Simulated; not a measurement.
# Sn2LaNi2, a composed functional: a self-consistent calculation at fixed positions

Program: an electronic-structure code (development build), plane waves with its own PAW datasets. The cell is strained, with displaced atoms. It was generated, and needn't be a real material.

## Input

Lengths are in Å, energies in eV and positions fractional. Keys for the starting density, mixing and convergence are left out.

```yaml
crystal:
  lattice:
    - [0.02548, 4.462141, -0.021743]
    - [4.443246, 0.02548, 0.017802]
    - [2.214031, 2.268644, -5.106704]
  atoms:
    - { symbol: Sn, position: [0.301214, 0.343889, 0.310348] }
    - { symbol: Sn, position: [0.634463, 0.655378, 0.737724] }
    - { symbol: La, position: [0.053233, 0.960064, 0.041702] }
    - { symbol: Ni, position: [0.695668, 0.213357, 0.488413], spin: 2.0 }
    - { symbol: Ni, position: [0.315533, 0.769611, 0.47947], spin: 2.0 }
kpoints:
  mp_grid: { grid: [3, 3, 2], shift: [0, 0, 0] }
magnetization:
  spin_polarized: true
scf:
  occupations: { method: methfessel_paxton, width: 0.0212 }
hamiltonian:
  pseudopotentials: { kind: paw }
  xc: { exchange: pbesol, correlation: pbesol, exx: { coeff: 0.083 } }
basis:
  ecutwfc: 420
```

## Result

The hybrid ran on the mesh above. Its free energy and density were then corrected to a 5×5×4 mesh, by adding the change that a PBEsol run showed between the two meshes.

- Free energy: -29703.5341 eV per cell, -5940.7068 eV per atom (its zero depends on the PAW datasets)
- Valence electrons: 75
- k-points at the start of the run: 10
- Spin: collinear
- Total spin moment of the cell: about 0.0 μB

Electrons near each atom are the smooth valence density's integral over a sphere (radii in Å: Sn 1.40, La 1.40, Ni 1.38). The spheres may overlap, only waves up to 11 Å⁻¹ are summed, and the values aren't ionic charges. The spin moments are the program's own, from other spheres that don't overlap.

| Atom | Electrons | Spin moment, μB |
|---|---|---|
| Sn 1 | 12.68 | 0.00 |
| Sn 2 | 12.49 | 0.00 |
| La 3 | 8.22 | 0.00 |
| Ni 4 | 17.97 | 0.04 |
| Ni 5 | 17.91 | 0.04 |

Long-wave Fourier components of the smooth valence density, as its integral over the cell times exp(-iG·r), in electrons:

| h k l | d, Å | Re | Im |
|---|---|---|---|
| 0 0 1 | 5.104 | -30.2 | -4.47 |
| 1 0 1 | 4.103 | 0.68 | -3.53 |
| 0 1 0 | 4.086 | -0.07 | 1.78 |
| 1 0 0 | 4.074 | -15.6 | -3.67 |
| 0 1 1 | 4.062 | -12.2 | 1.28 |
| 1 1 1 | 3.167 | -3.43 | -3.48 |
| 1 -1 0 | 3.130 | -7.24 | 3.46 |
| 1 0 2 | 2.719 | 6.36 | -5.07 |
| 0 1 -1 | 2.712 | 11.2 | 3.98 |
| 1 0 -1 | 2.693 | 26.5 | 3.27 |
| 1 1 2 | 2.692 | 24.7 | 3.15 |
| 0 1 2 | 2.691 | 18.3 | -3.85 |
| 1 1 0 | 2.689 | 18.8 | -1.15 |
| 1 -1 1 | 2.684 | 25.2 | -2.20 |

This state isn't known to be the ground state.
